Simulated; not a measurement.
# Ta2Na2Se6, a composed functional: a self-consistent calculation at fixed positions

Program: an electronic-structure code (development build), plane waves with its own PAW datasets. The cell is a known structure type with other elements put in, then strained and with its atoms displaced. It was generated, and needn't be a real material.

## Input

Lengths are in Å, energies in eV and positions fractional. Keys for the starting density, mixing and convergence are left out.

```yaml
crystal:
  lattice:
    - [6.62698, -2.2e-05, -0.0011]
    - [-2.2e-05, 6.628228, -0.001567]
    - [-0.000779, -0.00111, 4.698078]
  atoms:
    - { symbol: Ta, position: [0.008075, 0.007605, 0.023858] }
    - { symbol: Ta, position: [0.495979, 0.500253, 0.993217] }
    - { symbol: Na, position: [0.998948, 0.507133, 0.519987] }
    - { symbol: Na, position: [0.507938, 0.986765, 0.484503] }
    - { symbol: Se, position: [0.982716, 0.01331, 0.509513] }
    - { symbol: Se, position: [0.511138, 0.483866, 0.508735] }
    - { symbol: Se, position: [0.252502, 0.782765, 0.00077] }
    - { symbol: Se, position: [0.239737, 0.261067, 0.007504] }
    - { symbol: Se, position: [0.722544, 0.211717, 0.006189] }
    - { symbol: Se, position: [0.782671, 0.72129, 0.004222] }
kpoints:
  mp_grid: { grid: [3, 3, 4], shift: [0.0, 0.0, 0.5] }
magnetization:
  spin_polarized: false
scf:
  occupations: { method: fermi_dirac }
  lower_state_search: "off"
hamiltonian:
  pseudopotentials: { kind: paw }
  xc:
    exchange: { pbe: { weight: 1.0, kappa: 1.255, mu: 0.1984 } }
    correlation: { pbe: { weight: 1.0, beta: 0.0394 } }
basis:
  ecutwfc: 420
```

## Result

- Free energy: -55661.5288 eV per cell, -5566.1529 eV per atom (its zero depends on the PAW datasets)
- Energy extrapolated to zero smearing: -55661.4538 eV per cell
- Valence electrons: 140
- k-points at the start of the run: 18
- Spin: not polarised

Electrons near each atom are the smooth valence density's integral over a sphere (radii in Å: Ta 1.40, Na 1.40, Se 1.40). The spheres may overlap, only waves up to 11 Å⁻¹ are summed, and the values aren't ionic charges.

| Atom | Electrons |
|---|---|
| Ta 1 | 12.09 |
| Ta 2 | 11.75 |
| Na 3 | 8.15 |
| Na 4 | 8.16 |
| Se 5 | 15.45 |
| Se 6 | 15.44 |
| Se 7 | 15.51 |
| Se 8 | 15.52 |
| Se 9 | 15.43 |
| Se 10 | 15.38 |

Long-wave Fourier components of the smooth valence density, as its integral over the cell times exp(-iG·r), in electrons:

| h k l | d, Å | Re | Im |
|---|---|---|---|
| 0 1 0 | 6.628 | 2.85 | -2.25 |
| 1 0 0 | 6.627 | 1.16 | 1.79 |
| 0 0 1 | 4.698 | 30.9 | -0.86 |
| 1 -1 0 | 4.686 | 29.6 | -3.77 |
| 1 1 0 | 4.686 | 29.2 | 2.91 |
| 0 1 -1 | 3.834 | 2.90 | 4.16 |
| 1 0 -1 | 3.833 | 1.00 | -3.67 |
| 1 0 1 | 3.832 | 1.00 | -3.65 |
| 0 1 1 | 3.832 | 1.72 | -2.28 |
| 1 1 -1 | 3.319 | 3.65 | 0.46 |
| 1 -1 1 | 3.318 | 4.56 | -4.84 |
| 1 -1 -1 | 3.318 | 4.41 | -4.88 |
| 1 1 1 | 3.317 | 3.59 | 1.95 |
| 0 2 0 | 3.314 | 7.68 | -3.02 |

This state isn't known to be the ground state.
